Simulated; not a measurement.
# Tb8As8, PBE: a self-consistent calculation at fixed positions

Program: an electronic-structure code (development build), plane waves with its own PAW datasets. The cell is a known structure type with other elements put in, then strained and with its atoms displaced. It was generated, and needn't be a real material.

## Input

Lengths are in Å, energies in eV and positions fractional. Keys for the starting density, mixing and convergence are left out.

```yaml
crystal:
  lattice:
    - [6.512437, -0.006768, 0.002439]
    - [-0.006125, 5.897143, 0.009972]
    - [0.977897, 0.017067, 10.6821]
  atoms:
    - { symbol: Tb, position: [0.955952, 0.380437, 0.313205] }
    - { symbol: Tb, position: [0.642663, 0.89839, 0.136257] }
    - { symbol: Tb, position: [0.090131, 0.59438, 0.643896] }
    - { symbol: Tb, position: [0.449569, 0.134423, 0.867697] }
    - { symbol: Tb, position: [0.17851, 0.648438, 0.051666] }
    - { symbol: Tb, position: [0.323821, 0.130199, 0.440044] }
    - { symbol: Tb, position: [0.840437, 0.383975, 0.942206] }
    - { symbol: Tb, position: [0.667158, 0.836151, 0.529609] }
    - { symbol: As, position: [0.989468, 0.957051, 0.311735] }
    - { symbol: As, position: [0.525706, 0.411628, 0.186795] }
    - { symbol: As, position: [0.983119, 0.063188, 0.711007] }
    - { symbol: As, position: [0.522213, 0.568562, 0.769194] }
    - { symbol: As, position: [0.173234, 0.164271, 0.109639] }
    - { symbol: As, position: [0.333402, 0.678369, 0.392996] }
    - { symbol: As, position: [0.7989, 0.828763, 0.887071] }
    - { symbol: As, position: [0.628716, 0.349577, 0.589432] }
kpoints:
  mp_grid: { grid: [3, 3, 2], shift: [0.5, 0.5, 0.0] }
magnetization:
  spin_polarized: false
scf:
  occupations: { method: fermi_dirac }
  lower_state_search: "off"
hamiltonian:
  pseudopotentials: { kind: paw }
  xc: pbe
basis:
  ecutwfc: 420
```

## Result

- Free energy: -118370.2833 eV per cell, -7398.1427 eV per atom (its zero depends on the PAW datasets)
- Energy extrapolated to zero smearing: -118367.1426 eV per cell
- Valence electrons: 272
- k-points at the start of the run: 10
- Spin: not polarised

Electrons near each atom are the smooth valence density's integral over a sphere (radii in Å: Tb 1.40, As 1.40). The spheres may overlap, only waves up to 11 Å⁻¹ are summed, and the values aren't ionic charges.

| Atom | Electrons |
|---|---|
| Tb 1 | 17.02 |
| Tb 2 | 16.87 |
| Tb 3 | 16.84 |
| Tb 4 | 16.91 |
| Tb 5 | 16.91 |
| Tb 6 | 16.98 |
| Tb 7 | 17.00 |
| Tb 8 | 16.93 |
| As 9 | 14.21 |
| As 10 | 13.96 |
| As 11 | 13.99 |
| As 12 | 14.17 |
| As 13 | 14.10 |
| As 14 | 14.06 |
| As 15 | 14.18 |
| As 16 | 14.10 |

Long-wave Fourier components of the smooth valence density, as its integral over the cell times exp(-iG·r), in electrons:

| h k l | d, Å | Re | Im |
|---|---|---|---|
| 0 0 1 | 10.682 | 2.26 | -4.88 |
| 1 0 0 | 6.485 | -1.24 | 7.48 |
| 0 1 0 | 5.897 | -2.55 | -1.83 |
| 1 0 1 | 5.783 | -17.7 | 1.20 |
| 0 0 2 | 5.341 | 2.69 | -0.12 |
| 1 0 -1 | 5.331 | 25.1 | 16.4 |
| 0 1 1 | 5.170 | -8.01 | -13.1 |
| 0 1 -1 | 5.155 | 2.50 | 1.52 |
| 1 -1 0 | 4.368 | 8.69 | 3.95 |
| 1 1 0 | 4.358 | -5.17 | 4.28 |
| 1 0 2 | 4.321 | -13.4 | -3.59 |
| 1 -1 1 | 4.130 | 9.11 | -1.22 |
| 1 1 1 | 4.128 | -20.6 | 7.11 |
| 0 1 2 | 3.965 | 12.5 | 22.0 |

This state isn't known to be the ground state.
